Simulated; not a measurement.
# K2Yb2Si2Se8, r2SCAN: a self-consistent calculation at fixed positions

Program: an electronic-structure code (development build), plane waves with its own PAW datasets. The cell is a known structure type with other elements put in, at an estimated volume. It was generated, and needn't be a real material.

## Input

Lengths are in Å, energies in eV and positions fractional. Keys for the starting density, mixing and convergence are left out.

```yaml
crystal:
  lattice:
    - [6.62061, 0.0, 0.0]
    - [0.0, 6.873233, 0.0]
    - [-2.789441, 0.0, 8.540367]
  atoms:
    - { symbol: K, position: [0.2699, 0.1877, 0.0642] }
    - { symbol: K, position: [0.7301, 0.6877, 0.9358] }
    - { symbol: Yb, position: [0.23071, 0.16631, 0.54946] }
    - { symbol: Yb, position: [0.76929, 0.66631, 0.45054] }
    - { symbol: Si, position: [0.2179, 0.7034, 0.326] }
    - { symbol: Si, position: [0.7821, 0.2034, 0.674] }
    - { symbol: Se, position: [0.0175, 0.4392, 0.2998] }
    - { symbol: Se, position: [0.9825, 0.9392, 0.7002] }
    - { symbol: Se, position: [0.9751, 0.9384, 0.2815] }
    - { symbol: Se, position: [0.0249, 0.4384, 0.7185] }
    - { symbol: Se, position: [0.5833, 0.2025, 0.8298] }
    - { symbol: Se, position: [0.4167, 0.7025, 0.1702] }
    - { symbol: Se, position: [0.4254, 0.7592, 0.569] }
    - { symbol: Se, position: [0.5746, 0.2592, 0.431] }
kpoints:
  mp_grid: { grid: [3, 3, 2], shift: [0.5, 0.0, 0.5] }
magnetization:
  spin_polarized: false
scf:
  occupations: { method: fermi_dirac, width: 0.0774 }
  lower_state_search: standard
hamiltonian:
  pseudopotentials: { kind: paw }
  xc: r2scan
basis:
  ecutwfc: 500
```

## Result

- Free energy: -75817.4804 eV per cell, -5415.5343 eV per atom (its zero depends on the PAW datasets)
- Energy extrapolated to zero smearing: -75817.3191 eV per cell
- Valence electrons: 202
- k-points at the start of the run: 6
- Spin: not polarised

Electrons near each atom are the smooth valence density's integral over a sphere (radii in Å: K 1.40, Yb 1.40, Si 1.40, Se 1.40). The spheres may overlap, only waves up to 11 Å⁻¹ are summed, and the values aren't ionic charges.

| Atom | Electrons |
|---|---|
| K 1 | 7.80 |
| K 2 | 7.80 |
| Yb 3 | 21.92 |
| Yb 4 | 21.92 |
| Si 5 | 4.00 |
| Si 6 | 4.00 |
| Se 7 | 15.22 |
| Se 8 | 15.22 |
| Se 9 | 15.19 |
| Se 10 | 15.19 |
| Se 11 | 15.21 |
| Se 12 | 15.21 |
| Se 13 | 15.21 |
| Se 14 | 15.21 |

Long-wave Fourier components of the smooth valence density, as its integral over the cell times exp(-iG·r), in electrons:

| h k l | d, Å | Re | Im |
|---|---|---|---|
| 0 0 1 | 8.540 | -59.3 | 0.00 |
| 1 0 0 | 6.293 | 10.9 | 0.00 |
| 1 0 -1 | 6.041 | -6.60 | 0.00 |
| 0 1 1 | 5.354 | 22.4 | 12.7 |
| 0 1 -1 | 5.354 | -22.4 | -12.7 |
| 1 1 0 | 4.642 | -19.8 | -13.7 |
| 1 -1 0 | 4.642 | 19.8 | -13.7 |
| 1 1 -1 | 4.537 | 21.6 | 20.3 |
| 1 -1 -1 | 4.537 | -21.6 | 20.3 |
| 1 0 1 | 4.449 | -11.4 | 0.00 |
| 0 0 2 | 4.270 | -4.60 | 0.00 |
| 1 0 -2 | 4.189 | 2.68 | 0.00 |
| 1 1 1 | 3.735 | 8.58 | 8.27 |
| 1 -1 1 | 3.735 | -8.58 | 8.27 |

This state isn't known to be the ground state.
